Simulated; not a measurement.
# Ga14Cs2, PBE: a self-consistent calculation at fixed positions

Program: an electronic-structure code (development build), plane waves with its own PAW datasets. The cell is strained, with displaced atoms. It was generated, and needn't be a real material.

## Input

Lengths are in Å, energies in eV and positions fractional. Keys for the starting density, mixing and convergence are left out.

```yaml
crystal:
  lattice:
    - [6.256509, 0.11273, -0.221016]
    - [-3.030627, 5.684002, 0.286426]
    - [-3.418946, 2.15417, 9.806719]
  atoms:
    - { symbol: Ga, position: [0.465367, 0.553159, 0.369885] }
    - { symbol: Ga, position: [0.537541, 0.468322, 0.63412] }
    - { symbol: Ga, position: [0.246874, 0.774061, 0.246556] }
    - { symbol: Ga, position: [0.218245, 0.170082, 0.235729] }
    - { symbol: Ga, position: [0.789942, 0.774142, 0.228217] }
    - { symbol: Ga, position: [0.797536, 0.20502, 0.766896] }
    - { symbol: Ga, position: [0.191125, 0.206665, 0.759857] }
    - { symbol: Ga, position: [0.781368, 0.74631, 0.786356] }
    - { symbol: Ga, position: [0.819999, 0.214455, 0.038152] }
    - { symbol: Ga, position: [0.803997, 0.573363, 0.050838] }
    - { symbol: Ga, position: [0.457762, 0.195049, 0.055412] }
    - { symbol: Ga, position: [0.172391, 0.795536, 0.94718] }
    - { symbol: Ga, position: [0.573325, 0.803023, 0.959778] }
    - { symbol: Ga, position: [0.203694, 0.423138, 0.954318] }
    - { symbol: Cs, position: [0.81609, 0.221412, 0.413578] }
    - { symbol: Cs, position: [0.198812, 0.786926, 0.597491] }
kpoints:
  mp_grid: { grid: [4, 3, 2], shift: [0.5, 0.5, 0.5] }
magnetization:
  spin_polarized: false
scf:
  occupations: { method: fermi_dirac }
  lower_state_search: "off"
hamiltonian:
  pseudopotentials: { kind: paw }
  xc: pbe
basis:
  ecutwfc: 420
```

## Result

- Free energy: -64302.6917 eV per cell, -4018.9182 eV per atom (its zero depends on the PAW datasets)
- Energy extrapolated to zero smearing: -64302.6452 eV per cell
- Valence electrons: 200
- k-points at the start of the run: 12
- Spin: not polarised

Electrons near each atom are the smooth valence density's integral over a sphere (radii in Å: Ga 1.40, Cs 1.40). The spheres may overlap, only waves up to 11 Å⁻¹ are summed, and the values aren't ionic charges.

| Atom | Electrons |
|---|---|
| Ga 1 | 12.22 |
| Ga 2 | 12.10 |
| Ga 3 | 12.19 |
| Ga 4 | 11.97 |
| Ga 5 | 12.03 |
| Ga 6 | 12.05 |
| Ga 7 | 12.07 |
| Ga 8 | 12.11 |
| Ga 9 | 12.33 |
| Ga 10 | 12.49 |
| Ga 11 | 12.29 |
| Ga 12 | 12.33 |
| Ga 13 | 12.35 |
| Ga 14 | 12.31 |
| Cs 15 | 6.71 |
| Cs 16 | 6.74 |

Long-wave Fourier components of the smooth valence density, as its integral over the cell times exp(-iG·r), in electrons:

| h k l | d, Å | Re | Im |
|---|---|---|---|
| 0 0 1 | 9.606 | 49.3 | 0.01 |
| 0 1 0 | 5.552 | -11.6 | 3.06 |
| 0 1 1 | 5.443 | 19.0 | -2.25 |
| 1 0 0 | 5.438 | -6.80 | 2.06 |
| 1 -1 -1 | 5.393 | -4.02 | -4.38 |
| 1 0 -1 | 5.254 | 19.7 | -0.07 |
| 1 -1 0 | 4.909 | 20.6 | -1.32 |
| 0 0 2 | 4.803 | -7.07 | 2.26 |
| 1 -1 -2 | 4.520 | -3.51 | 2.94 |
| 0 1 -1 | 4.352 | -4.48 | 3.03 |
| 1 0 1 | 4.341 | -1.23 | 10.4 |
| 0 1 2 | 4.198 | -29.4 | -1.61 |
| 1 0 -2 | 4.072 | -22.0 | 0.85 |
| 1 -1 1 | 3.772 | -21.7 | 0.50 |

This state isn't known to be the ground state.
